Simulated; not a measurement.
# O6Ti2Hg2, a composed functional: a self-consistent calculation at fixed positions

Program: an electronic-structure code (development build), plane waves with its own PAW datasets. The cell matches entry 1528887 of the Crystallography Open Database, at 0.986 times its volume per atom.

## Input

Lengths are in Å, energies in eV and positions fractional. Keys for the starting density, mixing and convergence are left out.

```yaml
crystal:
  lattice:
    - [2.676171, 4.635263, 0.0]
    - [-2.676171, 4.635263, 0.0]
    - [-2.676171, 1.545084, 4.512951]
  atoms:
    - { symbol: O, position: [0.665, 0.085, 0.75] }
    - { symbol: O, position: [0.25, 0.915, 0.75] }
    - { symbol: O, position: [0.835, 0.5, 0.75] }
    - { symbol: O, position: [0.75, 0.085, 0.25] }
    - { symbol: O, position: [0.335, 0.915, 0.25] }
    - { symbol: O, position: [0.165, 0.5, 0.25] }
    - { symbol: Ti, position: [0.0, 0.0, 0.0] }
    - { symbol: Ti, position: [0.5, 0.0, 0.5] }
    - { symbol: Hg, position: [0.25, 0.5, 0.75] }
    - { symbol: Hg, position: [0.75, 0.5, 0.25] }
kpoints:
  mp_grid: { grid: [3, 3, 2], shift: [0, 0, 0] }
magnetization:
  spin_polarized: false
scf:
  occupations: { method: cold, width: 0.0147 }
hamiltonian:
  pseudopotentials: { kind: paw }
  xc: { preset: r2scan0, exx: 0.167 }
basis:
  ecutwfc: 500
```

## Result

The hybrid ran on the mesh above. Its free energy and density were then corrected to a 4×5×4 mesh, by adding the change that an r2SCAN run showed between the two meshes.

- Free energy: -36073.8830 eV per cell, -3607.3883 eV per atom (its zero depends on the PAW datasets)
- Valence electrons: 100
- k-points at the start of the run: 8
- Spin: not polarised

Electrons near each atom are the smooth valence density's integral over a sphere (radii in Å: O 0.95, Ti 1.40, Hg 1.40). The spheres may overlap, only waves up to 11 Å⁻¹ are summed, and the values aren't ionic charges.

| Atom | Electrons |
|---|---|
| O 1 | 5.77 |
| O 2 | 5.77 |
| O 3 | 5.77 |
| O 4 | 5.77 |
| O 5 | 5.77 |
| O 6 | 5.77 |
| Ti 7 | 11.78 |
| Ti 8 | 11.78 |
| Hg 9 | 18.49 |
| Hg 10 | 18.49 |

Long-wave Fourier components of the smooth valence density, as its integral over the cell times exp(-iG·r), in electrons:

| h k l | d, Å | Re | Im |
|---|---|---|---|
| 0 1 0 | 3.825 | -5.39 | 0.00 |
| 1 0 -1 | 3.825 | -5.39 | 0.00 |
| 1 1 1 | 3.825 | -5.39 | 0.00 |
| 1 1 -1 | 2.733 | 29.9 | 0.00 |
| 0 1 2 | 2.733 | 30.0 | 0.00 |
| 1 0 1 | 2.733 | 29.9 | 0.00 |
| 1 2 1 | 2.676 | 25.2 | 0.00 |
| 1 -1 -1 | 2.676 | 25.2 | 0.00 |
| 2 1 0 | 2.676 | 25.2 | 0.00 |
| 1 2 0 | 2.302 | 13.7 | 0.00 |
| 1 -1 0 | 2.302 | -13.7 | 0.00 |
| 2 1 1 | 2.302 | 13.7 | 0.00 |
| 2 1 -1 | 2.302 | -13.7 | 0.00 |
| 1 2 2 | 2.302 | -13.7 | 0.00 |

This state isn't known to be the ground state.
